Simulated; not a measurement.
# BiEuSe2, PBE: a self-consistent calculation at fixed positions

Program: an electronic-structure code (development build), plane waves with its own PAW datasets. The cell is a known structure type with other elements put in, then strained and with its atoms displaced. It was generated, and needn't be a real material.

## Input

Lengths are in Å, energies in eV and positions fractional. Keys for the starting density, mixing and convergence are left out.

```yaml
crystal:
  lattice:
    - [2.070512, 3.686513, -0.01047]
    - [-2.122058, 3.716273, -0.007764]
    - [0.012356, -2.486371, 7.45963]
  atoms:
    - { symbol: Bi, position: [0.997479, 0.02007, 0.011005] }
    - { symbol: Eu, position: [0.492166, 0.513112, 0.506785] }
    - { symbol: Se, position: [0.725061, 0.760208, 0.219592] }
    - { symbol: Se, position: [0.27044, 0.26143, 0.787749] }
kpoints:
  mp_grid: { grid: [5, 5, 3], shift: [0.5, 0.5, 0.5] }
magnetization:
  spin_polarized: false
scf:
  occupations: { method: fermi_dirac }
  lower_state_search: "off"
hamiltonian:
  pseudopotentials: { kind: paw }
  xc: pbe
basis:
  ecutwfc: 420
```

## Result

- Free energy: -32097.4992 eV per cell, -8024.3748 eV per atom (its zero depends on the PAW datasets)
- Energy extrapolated to zero smearing: -32097.0348 eV per cell
- Valence electrons: 64
- k-points at the start of the run: 38
- Spin: not polarised

Electrons near each atom are the smooth valence density's integral over a sphere (radii in Å: Bi 1.40, Eu 1.40, Se 1.40). The spheres may overlap, only waves up to 11 Å⁻¹ are summed, and the values aren't ionic charges.

| Atom | Electrons |
|---|---|
| Bi 1 | 12.70 |
| Eu 2 | 14.70 |
| Se 3 | 15.04 |
| Se 4 | 15.02 |

Long-wave Fourier components of the smooth valence density, as its integral over the cell times exp(-iG·r), in electrons:

| h k l | d, Å | Re | Im |
|---|---|---|---|
| 0 0 1 | 7.454 | 4.44 | -0.41 |
| 0 0 2 | 3.727 | -1.64 | -1.25 |
| 1 1 -1 | 3.654 | -3.46 | -0.43 |
| 0 1 0 | 3.621 | -1.92 | -0.26 |
| 1 0 0 | 3.577 | -5.22 | -0.46 |
| 1 1 0 | 3.508 | -3.64 | -0.10 |
| 0 1 -1 | 3.488 | -3.36 | 0.10 |
| 1 0 -1 | 3.453 | -3.91 | 0.89 |
| 1 1 -2 | 3.093 | 39.4 | 0.57 |
| 0 1 1 | 3.066 | 39.1 | -4.73 |
| 1 0 1 | 3.037 | 38.3 | -0.54 |
| 1 1 1 | 2.844 | -9.30 | -0.05 |
| 0 1 -2 | 2.839 | -10.5 | 0.25 |
| 1 0 -2 | 2.821 | -7.70 | -0.47 |

This state isn't known to be the ground state.
